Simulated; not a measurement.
# Cu8Si4Mg4S16, r2SCAN: a self-consistent calculation at fixed positions

Program: an electronic-structure code (development build), plane waves with its own PAW datasets. The cell is a slab in vacuum. It was generated, and needn't be a real material.

## Input

Lengths are in Å, energies in eV and positions fractional. Keys for the starting density, mixing and convergence are left out.

```yaml
crystal:
  lattice:
    - [6.101098, 0.0, 0.0]
    - [0.286581, 9.559142, 0.0]
    - [0.0, 0.0, 20.51474]
  atoms:
    - { symbol: Cu, position: [0.506806, 0.329505, 0.038494], spin: 1.0 }
    - { symbol: Cu, position: [0.46044, 0.744996, 0.275799], spin: 1.0 }
    - { symbol: Cu, position: [0.986202, 0.597356, 0.199489], spin: 1.0 }
    - { symbol: Cu, position: [0.935548, 0.031361, 0.431298], spin: 1.0 }
    - { symbol: Cu, position: [0.476627, 0.044283, 0.167713], spin: 1.0 }
    - { symbol: Cu, position: [0.463224, 0.446342, 0.398069], spin: 1.0 }
    - { symbol: Cu, position: [0.00499, 0.89195, 0.068543], spin: 1.0 }
    - { symbol: Cu, position: [0.951475, 0.325085, 0.31231], spin: 1.0 }
    - { symbol: Si, position: [0.984832, 0.248002, 0.133987] }
    - { symbol: Si, position: [0.97402, 0.67227, 0.374527] }
    - { symbol: Si, position: [0.507369, 0.683854, 0.097045] }
    - { symbol: Si, position: [0.480043, 0.098394, 0.337592] }
    - { symbol: Mg, position: [0.499809, 0.394821, 0.213713] }
    - { symbol: Mg, position: [0.468146, 0.800666, 0.448953] }
    - { symbol: Mg, position: [0.020172, 0.527918, 0.022792] }
    - { symbol: Mg, position: [0.973549, 0.975987, 0.256066] }
    - { symbol: S, position: [0.117739, 0.296973, 0.040237] }
    - { symbol: S, position: [0.117329, 0.747442, 0.287395] }
    - { symbol: S, position: [0.627458, 0.623565, 0.194683] }
    - { symbol: S, position: [0.597994, 0.052854, 0.425505] }
    - { symbol: S, position: [0.081099, 0.031528, 0.154507] }
    - { symbol: S, position: [0.07835, 0.483799, 0.378599] }
    - { symbol: S, position: [0.591448, 0.877169, 0.085479] }
    - { symbol: S, position: [0.626935, 0.296041, 0.330586] }
    - { symbol: S, position: [0.630131, 0.256023, 0.128791] }
    - { symbol: S, position: [0.631642, 0.673828, 0.368193] }
    - { symbol: S, position: [0.158892, 0.684194, 0.097835] }
    - { symbol: S, position: [0.134269, 0.106124, 0.337208] }
    - { symbol: S, position: [0.106168, 0.377471, 0.205882] }
    - { symbol: S, position: [0.108261, 0.803233, 0.45058] }
    - { symbol: S, position: [0.580174, 0.550841, 0.028784] }
    - { symbol: S, position: [0.608134, 0.956018, 0.261734] }
kpoints:
  mp_grid: { grid: [3, 2, 1], shift: [0.5, 0.0, 0.0] }
magnetization:
  spin_polarized: true
scf:
  occupations: { method: fermi_dirac }
hamiltonian:
  pseudopotentials: { kind: paw }
  xc: r2scan
basis:
  ecutwfc: 500
```

## Result

- Free energy: -77822.0606 eV per cell, -2431.9394 eV per atom (its zero depends on the PAW datasets)
- Energy extrapolated to zero smearing: -77822.0604 eV per cell
- Valence electrons: 304
- k-points at the start of the run: 4
- Spin: collinear, with every site's spin moment under 0.01 μB

Electrons near each atom are the smooth valence density's integral over a sphere (radii in Å: Cu 1.40, Si 1.40, Mg 1.40, S 1.32). The spheres may overlap, only waves up to 11 Å⁻¹ are summed, and the values aren't ionic charges.

| Atom | Electrons |
|---|---|
| Cu 1 | 18.75 |
| Cu 2 | 19.08 |
| Cu 3 | 18.74 |
| Cu 4 | 18.64 |
| Cu 5 | 18.59 |
| Cu 6 | 18.43 |
| Cu 7 | 18.43 |
| Cu 8 | 18.98 |
| Si 9 | 4.04 |
| Si 10 | 4.49 |
| Si 11 | 4.64 |
| Si 12 | 4.27 |
| Mg 13 | 9.13 |
| Mg 14 | 9.18 |
| Mg 15 | 9.01 |
| Mg 16 | 9.50 |
| S 17 | 5.51 |
| S 18 | 5.72 |
| S 19 | 5.64 |
| S 20 | 5.76 |
| S 21 | 5.59 |
| S 22 | 5.76 |
| S 23 | 5.61 |
| S 24 | 5.79 |
| S 25 | 5.69 |
| S 26 | 5.65 |
| S 27 | 5.62 |
| S 28 | 5.61 |
| S 29 | 5.65 |
| S 30 | 5.54 |
| S 31 | 5.71 |
| S 32 | 5.66 |

Long-wave Fourier components of the smooth valence density, as its integral over the cell times exp(-iG·r), in electrons:

| h k l | d, Å | Re | Im |
|---|---|---|---|
| 0 0 1 | 20.515 | 17.0 | -201 |
| 0 0 2 | 10.257 | -16.5 | 0.37 |
| 0 1 0 | 9.559 | -5.43 | 5.10 |
| 0 1 1 | 8.665 | -7.68 | -2.11 |
| 0 1 -1 | 8.665 | -18.3 | -8.29 |
| 0 1 2 | 6.993 | 12.1 | -15.9 |
| 0 1 -2 | 6.993 | -2.58 | 4.02 |
| 0 0 3 | 6.838 | 20.1 | -54.5 |
| 1 0 0 | 6.098 | -1.46 | 2.03 |
| 1 0 1 | 5.846 | 2.63 | -3.39 |
| 1 0 -1 | 5.846 | -1.49 | -5.04 |
| 0 1 3 | 5.562 | -43.5 | -33.3 |
| 0 1 -3 | 5.562 | -25.5 | -6.32 |
| 1 0 2 | 5.242 | -5.49 | -1.16 |

This state isn't known to be the ground state.
